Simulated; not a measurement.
# Au8Zr6, a composed functional: a self-consistent calculation at fixed positions

Program: an electronic-structure code (development build), plane waves with its own PAW datasets. The cell is a known structure type with other elements put in, at an estimated volume. It was generated, and needn't be a real material.

## Input

Lengths are in Å, energies in eV and positions fractional. Keys for the starting density, mixing and convergence are left out.

```yaml
crystal:
  lattice:
    - [6.197391, 3.578068, 1.84349]
    - [-6.197391, 3.578068, 1.84349]
    - [0.0, -7.156126, 1.84349]
  atoms:
    - { symbol: Au, position: [0.43849, 0.76584, 0.92842] }
    - { symbol: Au, position: [0.92842, 0.43849, 0.76584] }
    - { symbol: Au, position: [0.76584, 0.92842, 0.43849] }
    - { symbol: Au, position: [0.56151, 0.23416, 0.07158] }
    - { symbol: Au, position: [0.07158, 0.56151, 0.23416] }
    - { symbol: Au, position: [0.23416, 0.07158, 0.56151] }
    - { symbol: Au, position: [0.0, 0.0, 0.0] }
    - { symbol: Au, position: [0.5, 0.5, 0.5] }
    - { symbol: Zr, position: [0.26988, 0.39689, 0.01303] }
    - { symbol: Zr, position: [0.01303, 0.26988, 0.39689] }
    - { symbol: Zr, position: [0.39689, 0.01303, 0.26988] }
    - { symbol: Zr, position: [0.73012, 0.60311, 0.98697] }
    - { symbol: Zr, position: [0.98697, 0.73012, 0.60311] }
    - { symbol: Zr, position: [0.60311, 0.98697, 0.73012] }
kpoints:
  mp_grid: { grid: [4, 4, 4], shift: [0.0, 0.0, 0.0] }
magnetization:
  spin_polarized: false
scf:
  occupations: { method: fermi_dirac }
  lower_state_search: "off"
hamiltonian:
  pseudopotentials: { kind: paw }
  xc: { exchange: r2scan, correlation: pbe }
basis:
  ecutwfc: 500
```

## Result

- Free energy: -130466.1585 eV per cell, -9319.0113 eV per atom (its zero depends on the PAW datasets)
- Energy extrapolated to zero smearing: -130465.9821 eV per cell
- Valence electrons: 224
- k-points at the start of the run: 14
- Spin: not polarised

Electrons near each atom are the smooth valence density's integral over a sphere (radii in Å: Au 1.40, Zr 1.40). The spheres may overlap, only waves up to 11 Å⁻¹ are summed, and the values aren't ionic charges.

| Atom | Electrons |
|---|---|
| Au 1 | 18.23 |
| Au 2 | 18.23 |
| Au 3 | 18.23 |
| Au 4 | 18.23 |
| Au 5 | 18.23 |
| Au 6 | 18.23 |
| Au 7 | 18.32 |
| Au 8 | 18.14 |
| Zr 9 | 10.12 |
| Zr 10 | 10.12 |
| Zr 11 | 10.12 |
| Zr 12 | 10.12 |
| Zr 13 | 10.12 |
| Zr 14 | 10.12 |

Long-wave Fourier components of the smooth valence density, as its integral over the cell times exp(-iG·r), in electrons:

| h k l | d, Å | Re | Im |
|---|---|---|---|
| 0 1 -1 | 6.197 | 0.15 | 0.00 |
| 1 0 -1 | 6.197 | 0.15 | 0.00 |
| 1 -1 0 | 6.197 | 0.15 | 0.00 |
| 0 0 1 | 4.916 | 3.60 | 0.00 |
| 0 1 0 | 4.916 | 3.60 | 0.00 |
| 1 0 0 | 4.916 | 3.60 | 0.00 |
| 1 1 -1 | 3.852 | -15.7 | 0.00 |
| 1 -1 1 | 3.852 | -15.7 | 0.00 |
| 1 -1 -1 | 3.852 | -15.7 | 0.00 |
| 1 1 -2 | 3.578 | 22.7 | 0.00 |
| 1 -2 1 | 3.578 | 22.7 | 0.00 |
| 2 -1 -1 | 3.578 | 22.7 | 0.00 |
| 0 1 -2 | 3.271 | 31.6 | 0.00 |
| 0 2 -1 | 3.271 | -11.6 | 0.00 |

This state isn't known to be the ground state.
